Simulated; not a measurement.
# Ge2V6, r2SCAN +U with spin-orbit coupling: a self-consistent calculation at fixed positions

Program: an electronic-structure code (development build), plane waves with its own PAW datasets. The cell is strained, with displaced atoms. It was generated, and needn't be a real material.

## Input

Lengths are in Å, energies in eV and positions fractional. Keys for the starting density, mixing and convergence are left out.

```yaml
crystal:
  lattice:
    - [4.835499, 0.041743, 0.006466]
    - [0.041743, 4.834207, 0.036986]
    - [0.006466, 0.036986, 4.718502]
  atoms:
    - { symbol: Ge, position: [0.965758, 0.025585, 0.078587] }
    - { symbol: Ge, position: [0.48785, 0.543887, 0.491557] }
    - { symbol: V, position: [0.263607, 0.969852, 0.507304], spin: 2, spin_axis: [0.00137, 0.00784, 0.99997] }
    - { symbol: V, position: [0.501284, 0.729436, 0.998333], spin: -2, spin_axis: [0.00137, 0.00784, 0.99997] }
    - { symbol: V, position: [0.740917, 0.001873, 0.532689], spin: 2, spin_axis: [0.00137, 0.00784, 0.99997] }
    - { symbol: V, position: [0.463241, 0.255516, 0.022693], spin: -2, spin_axis: [0.00137, 0.00784, 0.99997] }
    - { symbol: V, position: [0.011336, 0.466741, 0.732848], spin: 2, spin_axis: [0.00137, 0.00784, 0.99997] }
    - { symbol: V, position: [0.985352, 0.489072, 0.223816], spin: -2, spin_axis: [0.00137, 0.00784, 0.99997] }
kpoints:
  mp_grid: { grid: [4, 4, 4], shift: [0.5, 0.0, 0.5] }
magnetization:
  noncollinear: true
  spin_orbit: true
scf:
  occupations: { method: fermi_dirac }
hamiltonian:
  pseudopotentials: { kind: paw_fr }
  xc: r2scan
  hubbard:
    projectors: all-electron-ortho-atomic
    sites: [{ species: V, l: d, u_eff: 4.35 }]
basis:
  ecutwfc: 500
```

## Result

- Free energy: -26077.7791 eV per cell, -3259.7224 eV per atom (its zero depends on the PAW datasets)
- Energy extrapolated to zero smearing: -26077.7491 eV per cell
- Valence electrons: 106
- k-points at the start of the run: 64
- Spin: spinor wavefunctions
- Total spin moment of the cell: about (0.0, 0.0, -0.6) μB

Electrons near each atom are the smooth valence density's integral over a sphere (radii in Å: Ge 1.40, V 1.40). The spheres may overlap, only waves up to 11 Å⁻¹ are summed, and the values aren't ionic charges. The spin moments are the program's own, under a smooth weight round each atom that overlaps its neighbours', so an atom can show some of a neighbour's spin and they needn't add up to the total.

| Atom | Electrons | Spin moment (x, y, z), μB |
|---|---|---|
| Ge 1 | 13.59 | 0.00, 0.00, -0.03 |
| Ge 2 | 13.63 | 0.00, 0.00, 0.00 |
| V 3 | 12.59 | 0.00, -0.02, -2.44 |
| V 4 | 12.52 | 0.00, 0.02, 2.22 |
| V 5 | 12.51 | 0.00, 0.02, 2.36 |
| V 6 | 12.50 | 0.00, -0.02, -2.47 |
| V 7 | 12.45 | 0.00, 0.02, 2.32 |
| V 8 | 12.63 | 0.00, -0.02, -2.43 |

Eigenvalues of the Hubbard occupation matrices (spin and orbital together):

- V 3 3d: 0.04 0.07 0.09 0.11 0.11 0.34 0.61 0.85 0.88 0.92
- V 4 3d: 0.05 0.10 0.11 0.12 0.14 0.23 0.53 0.82 0.92 0.94
- V 5 3d: 0.04 0.08 0.09 0.13 0.13 0.21 0.69 0.76 0.91 0.93
- V 6 3d: 0.04 0.07 0.08 0.09 0.11 0.31 0.65 0.76 0.93 0.93
- V 7 3d: 0.04 0.08 0.09 0.11 0.13 0.14 0.69 0.79 0.92 0.93
- V 8 3d: 0.04 0.07 0.10 0.10 0.12 0.42 0.60 0.77 0.91 0.91

Long-wave Fourier components of the smooth valence density, as its integral over the cell times exp(-iG·r), in electrons:

| h k l | d, Å | Re | Im |
|---|---|---|---|
| 1 0 0 | 4.835 | -1.58 | -0.54 |
| 0 1 0 | 4.833 | -1.41 | 0.18 |
| 0 0 1 | 4.718 | -0.68 | -4.97 |
| 1 1 0 | 3.448 | 2.37 | -4.34 |
| 0 1 1 | 3.402 | -1.74 | -7.79 |
| 1 -1 0 | 3.389 | 1.96 | 10.3 |
| 1 0 1 | 3.381 | 3.98 | -2.10 |
| 1 0 -1 | 3.373 | 2.38 | 4.35 |
| 0 1 -1 | 3.350 | -0.13 | -3.95 |
| 1 1 1 | 2.801 | -2.56 | -2.58 |
| 1 1 -1 | 2.767 | -2.28 | 6.99 |
| 1 -1 -1 | 2.764 | 7.29 | 4.55 |
| 1 -1 1 | 2.741 | 1.26 | -5.06 |
| 2 0 0 | 2.417 | 29.7 | 8.56 |

This state isn't known to be the ground state.
